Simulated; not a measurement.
# B2Co3Hf, PBE: a self-consistent calculation at fixed positions

Program: an electronic-structure code (development build), plane waves with its own PAW datasets. The cell is strained, with displaced atoms. It was generated, and needn't be a real material.

## Input

Lengths are in Å, energies in eV and positions fractional. Keys for the starting density, mixing and convergence are left out.

```yaml
crystal:
  lattice:
    - [2.402468, 4.161816, -0.000442]
    - [-2.403454, 4.162385, 0.000321]
    - [-0.000479, -4.4e-05, 3.014793]
  atoms:
    - { symbol: B, position: [0.306784, 0.356732, 0.011218] }
    - { symbol: B, position: [0.655241, 0.692704, 0.982905] }
    - { symbol: Co, position: [0.517626, 0.504882, 0.539451] }
    - { symbol: Co, position: [0.50599, 0.997163, 0.473191] }
    - { symbol: Co, position: [0.017006, 0.478278, 0.515711] }
    - { symbol: Hf, position: [0.989709, 0.008406, 0.010494] }
kpoints:
  mp_grid: { grid: [4, 4, 6], shift: [0.0, 0.0, 0.5] }
magnetization:
  spin_polarized: false
scf:
  occupations: { method: fermi_dirac }
  lower_state_search: "off"
hamiltonian:
  pseudopotentials: { kind: paw }
  xc: pbe
basis:
  ecutwfc: 420
```

## Result

- Free energy: -31414.7178 eV per cell, -5235.7863 eV per atom (its zero depends on the PAW datasets)
- Energy extrapolated to zero smearing: -31414.6661 eV per cell
- Valence electrons: 83
- k-points at the start of the run: 48
- Spin: not polarised

Electrons near each atom are the smooth valence density's integral over a sphere (radii in Å: B 1.15, Co 1.39, Hf 1.40). The spheres may overlap, only waves up to 11 Å⁻¹ are summed, and the values aren't ionic charges.

| Atom | Electrons |
|---|---|
| B 1 | 3.25 |
| B 2 | 3.32 |
| Co 3 | 17.61 |
| Co 4 | 17.69 |
| Co 5 | 17.74 |
| Hf 6 | 24.05 |

Long-wave Fourier components of the smooth valence density, as its integral over the cell times exp(-iG·r), in electrons:

| h k l | d, Å | Re | Im |
|---|---|---|---|
| 0 1 0 | 4.162 | 4.41 | -2.05 |
| 1 1 0 | 4.162 | 3.92 | -1.86 |
| 1 0 0 | 4.162 | 4.40 | 1.71 |
| 0 0 1 | 3.015 | -17.2 | 1.16 |
| 0 1 1 | 2.442 | 24.6 | -6.38 |
| 1 0 -1 | 2.442 | 24.8 | 1.20 |
| 1 1 -1 | 2.442 | 24.5 | -0.66 |
| 1 1 1 | 2.442 | 25.8 | 4.38 |
| 0 1 -1 | 2.441 | 24.8 | 7.09 |
| 1 0 1 | 2.441 | 24.4 | -0.34 |
| 1 2 0 | 2.403 | 5.28 | 2.78 |
| 1 -1 0 | 2.403 | 5.44 | 4.69 |
| 2 1 0 | 2.403 | 5.62 | 4.31 |
| 0 2 0 | 2.081 | 41.2 | 1.29 |

This state isn't known to be the ground state.
